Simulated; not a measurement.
# Ge2BLi3, PBE: a self-consistent calculation at fixed positions

Program: an electronic-structure code (development build), plane waves with its own PAW datasets. The cell is a crystal's, with a point defect. It was generated, and needn't be a real material.

## Input

Lengths are in Å, energies in eV and positions fractional. Keys for the starting density, mixing and convergence are left out.

```yaml
crystal:
  lattice:
    - [4.330508, -0.000948, -0.001044]
    - [-2.166075, 3.753232, -0.001091]
    - [-2.166957, 1.248844, 5.933533]
  atoms:
    - { symbol: Ge, position: [0.393566, 0.570183, 0.210737] }
    - { symbol: Ge, position: [0.245432, 0.73611, 0.795165] }
    - { symbol: B, position: [0.124906, 0.85353, 0.366163] }
    - { symbol: Li, position: [0.846315, 0.147418, 0.503162] }
    - { symbol: Li, position: [0.741212, 0.293607, 0.104544] }
    - { symbol: Li, position: [0.993642, 0.987074, 0.98868] }
kpoints:
  mp_grid: { grid: [5, 5, 3], shift: [0.0, 0.5, 0.0] }
magnetization:
  spin_polarized: false
scf:
  occupations: { method: fermi_dirac, width: 0.1233 }
  lower_state_search: "off"
hamiltonian:
  pseudopotentials: { kind: paw }
  xc: pbe
basis:
  ecutwfc: 420
```

## Result

- Free energy: -9358.2158 eV per cell, -1559.7026 eV per atom (its zero depends on the PAW datasets)
- Energy extrapolated to zero smearing: -9358.1628 eV per cell
- Valence electrons: 40
- k-points at the start of the run: 38
- Spin: not polarised

Electrons near each atom are the smooth valence density's integral over a sphere (radii in Å: Ge 1.40, B 1.15, Li 1.40). The spheres may overlap, only waves up to 11 Å⁻¹ are summed, and the values aren't ionic charges.

| Atom | Electrons |
|---|---|
| Ge 1 | 12.92 |
| Ge 2 | 12.85 |
| B 3 | 2.26 |
| Li 4 | 2.65 |
| Li 5 | 2.91 |
| Li 6 | 2.91 |

Long-wave Fourier components of the smooth valence density, as its integral over the cell times exp(-iG·r), in electrons:

| h k l | d, Å | Re | Im |
|---|---|---|---|
| 0 0 1 | 5.934 | 6.95 | -3.16 |
| 0 1 0 | 3.673 | -6.83 | 13.2 |
| 1 -1 -1 | 3.671 | -7.50 | 14.5 |
| 1 0 0 | 3.669 | -3.71 | -14.8 |
| 1 -1 0 | 3.457 | -6.47 | 9.44 |
| 1 0 -1 | 3.457 | -5.91 | -11.2 |
| 0 1 1 | 3.457 | -8.63 | 11.4 |
| 0 0 2 | 2.967 | -12.6 | 0.30 |
| 0 1 -1 | 2.870 | 2.95 | -4.14 |
| 1 -1 -2 | 2.868 | 0.58 | -0.92 |
| 1 0 1 | 2.866 | 2.20 | 3.42 |
| 1 0 -2 | 2.583 | 3.93 | 9.74 |
| 1 -1 1 | 2.583 | 5.65 | -10.4 |
| 0 1 2 | 2.582 | 4.83 | -7.74 |

This state isn't known to be the ground state.
